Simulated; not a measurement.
# Ag2S3Fe2, a composed functional: a self-consistent calculation at fixed positions

Program: an electronic-structure code (development build), plane waves with its own PAW datasets. The cell is a crystal's, with a point defect. It was generated, and needn't be a real material.

## Input

Lengths are in Å, energies in eV and positions fractional. Keys for the starting density, mixing and convergence are left out.

```yaml
crystal:
  lattice:
    - [-0.017005, 5.806948, 0.004551]
    - [5.801387, -0.017005, -0.004135]
    - [2.895954, 2.890831, -5.302363]
  atoms:
    - { symbol: Ag, position: [0.008581, 0.990941, 0.990513] }
    - { symbol: Ag, position: [0.745909, 0.251218, 0.502025] }
    - { symbol: S, position: [0.371462, 0.407288, 0.764694] }
    - { symbol: S, position: [0.620539, 0.145455, 0.23689] }
    - { symbol: S, position: [0.869428, 0.841076, 0.729854] }
    - { symbol: Fe, position: [0.511224, 0.530989, 0.988213] }
    - { symbol: Fe, position: [0.253661, 0.757285, 0.498971] }
kpoints:
  mp_grid: { grid: [4, 4, 4], shift: [0.5, 0.5, 0.0] }
magnetization:
  spin_polarized: false
scf:
  occupations: { method: fermi_dirac, width: 0.1477 }
  lower_state_search: "off"
hamiltonian:
  pseudopotentials: { kind: paw }
  xc: { exchange: b88, correlation: none }
total_charge: -2
basis:
  ecutwfc: 420
```

## Result

- Free energy: -26638.8257 eV per cell, -3805.5465 eV per atom (its zero depends on the PAW datasets)
- Energy extrapolated to zero smearing: -26638.4338 eV per cell
- Valence electrons: 90
- k-points at the start of the run: 32
- Spin: not polarised

Electrons near each atom are the smooth valence density's integral over a sphere (radii in Å: Ag 1.40, S 1.32, Fe 1.40). The spheres may overlap, only waves up to 11 Å⁻¹ are summed, and the values aren't ionic charges.

| Atom | Electrons |
|---|---|
| Ag 1 | 18.03 |
| Ag 2 | 18.10 |
| S 3 | 5.43 |
| S 4 | 5.42 |
| S 5 | 5.54 |
| Fe 6 | 15.63 |
| Fe 7 | 15.45 |

Long-wave Fourier components of the smooth valence density, as its integral over the cell times exp(-iG·r), in electrons:

| h k l | d, Å | Re | Im |
|---|---|---|---|
| 0 0 1 | 5.303 | 0.17 | 6.72 |
| 1 0 0 | 5.097 | -1.85 | 5.47 |
| 0 1 1 | 5.093 | -3.32 | 0.67 |
| 1 0 1 | 5.090 | 4.79 | 0.58 |
| 0 1 0 | 5.087 | 4.38 | -0.84 |
| 1 -1 0 | 4.116 | 3.54 | -1.31 |
| 1 1 1 | 4.092 | -3.65 | -1.27 |
| 1 -1 -1 | 3.255 | 50.6 | -9.64 |
| 1 -1 1 | 3.248 | 49.3 | 11.2 |
| 1 1 0 | 3.240 | 50.1 | 5.13 |
| 1 1 2 | 3.240 | 50.7 | -8.97 |
| 1 0 -1 | 3.022 | -0.25 | -3.08 |
| 0 1 2 | 3.021 | 0.76 | 1.74 |
| 1 0 2 | 3.017 | 4.13 | -1.10 |

This state isn't known to be the ground state.
